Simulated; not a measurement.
# Ga4O6, PBE: a self-consistent calculation at fixed positions

Program: an electronic-structure code (development build), plane waves with its own PAW datasets. The cell matches entry 1538347 of the Crystallography Open Database, at 1.026 times its volume per atom.

## Input

Lengths are in Å, energies in eV and positions fractional. Keys for the starting density, mixing and convergence are left out.

```yaml
crystal:
  lattice:
    - [2.512579, 4.351913, 0.0]
    - [-2.512579, 4.351913, 0.0]
    - [-2.512579, 1.450634, 4.516006]
  atoms:
    - { symbol: Ga, position: [0.3554, 0.2892, 0.0662] }
    - { symbol: Ga, position: [0.1446, 0.7108, 0.4338] }
    - { symbol: Ga, position: [0.6446, 0.7108, 0.9338] }
    - { symbol: Ga, position: [0.8554, 0.2892, 0.5662] }
    - { symbol: O, position: [0.5549, 0.1951, 0.75] }
    - { symbol: O, position: [0.25, 0.8049, 0.75] }
    - { symbol: O, position: [0.9451, 0.5, 0.75] }
    - { symbol: O, position: [0.4451, 0.8049, 0.25] }
    - { symbol: O, position: [0.75, 0.1951, 0.25] }
    - { symbol: O, position: [0.0549, 0.5, 0.25] }
kpoints:
  mp_grid: { grid: [4, 5, 4], shift: [0.0, 0.0, 0.5] }
magnetization:
  spin_polarized: false
scf:
  occupations: { method: fermi_dirac }
  lower_state_search: "off"
hamiltonian:
  pseudopotentials: { kind: paw }
  xc: pbe
basis:
  ecutwfc: 420
```

## Result

- Free energy: -18539.7886 eV per cell, -1853.9789 eV per atom (its zero depends on the PAW datasets)
- Energy extrapolated to zero smearing: -18539.7886 eV per cell
- Valence electrons: 88
- k-points at the start of the run: 40
- Spin: not polarised

Electrons near each atom are the smooth valence density's integral over a sphere (radii in Å: Ga 1.40, O 0.95). The spheres may overlap, only waves up to 11 Å⁻¹ are summed, and the values aren't ionic charges.

| Atom | Electrons |
|---|---|
| Ga 1 | 12.81 |
| Ga 2 | 12.81 |
| Ga 3 | 12.81 |
| Ga 4 | 12.81 |
| O 5 | 5.77 |
| O 6 | 5.77 |
| O 7 | 5.77 |
| O 8 | 5.77 |
| O 9 | 5.77 |
| O 10 | 5.77 |

Long-wave Fourier components of the smooth valence density, as its integral over the cell times exp(-iG·r), in electrons:

| h k l | d, Å | Re | Im |
|---|---|---|---|
| 0 1 0 | 3.661 | -12.8 | 0.00 |
| 1 0 -1 | 3.661 | -12.8 | 0.00 |
| 1 1 1 | 3.661 | -12.8 | 0.00 |
| 1 0 1 | 2.673 | -27.0 | 0.00 |
| 0 1 2 | 2.673 | -27.0 | 0.00 |
| 1 1 -1 | 2.673 | -27.0 | 0.00 |
| 1 -1 -1 | 2.513 | 21.2 | 0.00 |
| 2 1 0 | 2.513 | 21.2 | 0.00 |
| 1 2 1 | 2.513 | 21.2 | 0.00 |
| 0 0 2 | 2.258 | -0.60 | 0.00 |
| 1 -1 0 | 2.196 | -17.3 | 0.00 |
| 1 -1 -2 | 2.196 | 17.3 | 0.00 |
| 1 2 0 | 2.196 | 17.3 | 0.00 |
| 2 1 1 | 2.196 | 17.3 | 0.00 |

This state isn't known to be the ground state.
